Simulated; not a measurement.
# Mn2F4, a composed functional: a self-consistent calculation at fixed positions

Program: an electronic-structure code (development build), plane waves with its own PAW datasets. The cell is strained, with displaced atoms. It was generated, and needn't be a real material.

## Input

Lengths are in Å, energies in eV and positions fractional. Keys for the starting density, mixing and convergence are left out.

```yaml
crystal:
  lattice:
    - [4.79025, 0.012563, 0.015]
    - [0.012563, 5.064009, -0.057697]
    - [0.010189, -0.039193, 3.368586]
  atoms:
    - { symbol: Mn, position: [0.97006, 0.997236, 0.02548], spin: 4.5 }
    - { symbol: Mn, position: [0.489883, 0.52086, 0.446061], spin: -4.5 }
    - { symbol: F, position: [0.318829, 0.340559, 0.981238], spin: 0.0 }
    - { symbol: F, position: [0.199367, 0.78336, 0.514162], spin: 0.0 }
    - { symbol: F, position: [0.716397, 0.729166, 0.959135], spin: 0.0 }
    - { symbol: F, position: [0.818112, 0.20248, 0.480475], spin: 0.0 }
kpoints:
  mp_grid: { grid: [2, 2, 3], shift: [0, 0, 0] }
magnetization:
  spin_polarized: true
scf:
  occupations: { method: fermi_dirac, width: 0.0671 }
hamiltonian:
  pseudopotentials: { kind: paw }
  xc:
    exchange: pbe
    correlation: pbe
    exx: [{ coeff: 0.321, omega: 0.906 }, { coeff: 0.125 }]
basis:
  ecutwfc: 420
```

## Result

The hybrid ran on the mesh above. Its free energy and density were then corrected to a 4×4×5 mesh, by adding the change that a PBE run showed between the two meshes.

- Free energy: -11033.3720 eV per cell, -1838.8953 eV per atom (its zero depends on the PAW datasets)
- Valence electrons: 58
- k-points at the start of the run: 8
- Spin: collinear
- Total spin moment of the cell: about 0.0 μB

Electrons near each atom are the smooth valence density's integral over a sphere (radii in Å: Mn 1.40, F 0.96). The spheres may overlap, only waves up to 11 Å⁻¹ are summed, and the values aren't ionic charges. The spin moments are the program's own, from other spheres that don't overlap.

| Atom | Electrons | Spin moment, μB |
|---|---|---|
| Mn 1 | 14.29 | 3.92 |
| Mn 2 | 14.16 | -4.06 |
| F 3 | 6.77 | -0.06 |
| F 4 | 6.78 | -0.01 |
| F 5 | 6.81 | 0.02 |
| F 6 | 6.77 | 0.05 |

Long-wave Fourier components of the smooth valence density, as its integral over the cell times exp(-iG·r), in electrons:

| h k l | d, Å | Re | Im |
|---|---|---|---|
| 0 1 0 | 5.063 | -1.01 | 2.99 |
| 1 0 0 | 4.790 | 0.45 | 1.70 |
| 1 1 0 | 3.489 | 24.9 | 4.45 |
| 1 -1 0 | 3.471 | 24.0 | 6.28 |
| 0 0 1 | 3.368 | 0.32 | -3.39 |
| 0 1 -1 | 2.834 | 14.4 | -1.63 |
| 0 1 1 | 2.775 | 11.4 | 0.54 |
| 1 0 1 | 2.763 | 12.1 | 3.94 |
| 1 0 -1 | 2.747 | 11.3 | 1.82 |
| 0 2 0 | 2.531 | 2.77 | 0.37 |
| 1 -1 1 | 2.442 | 19.0 | -2.41 |
| 1 1 -1 | 2.437 | -16.3 | 11.1 |
| 1 1 1 | 2.409 | -16.3 | -1.06 |
| 2 0 0 | 2.395 | 2.87 | 6.89 |

This state isn't known to be the ground state.
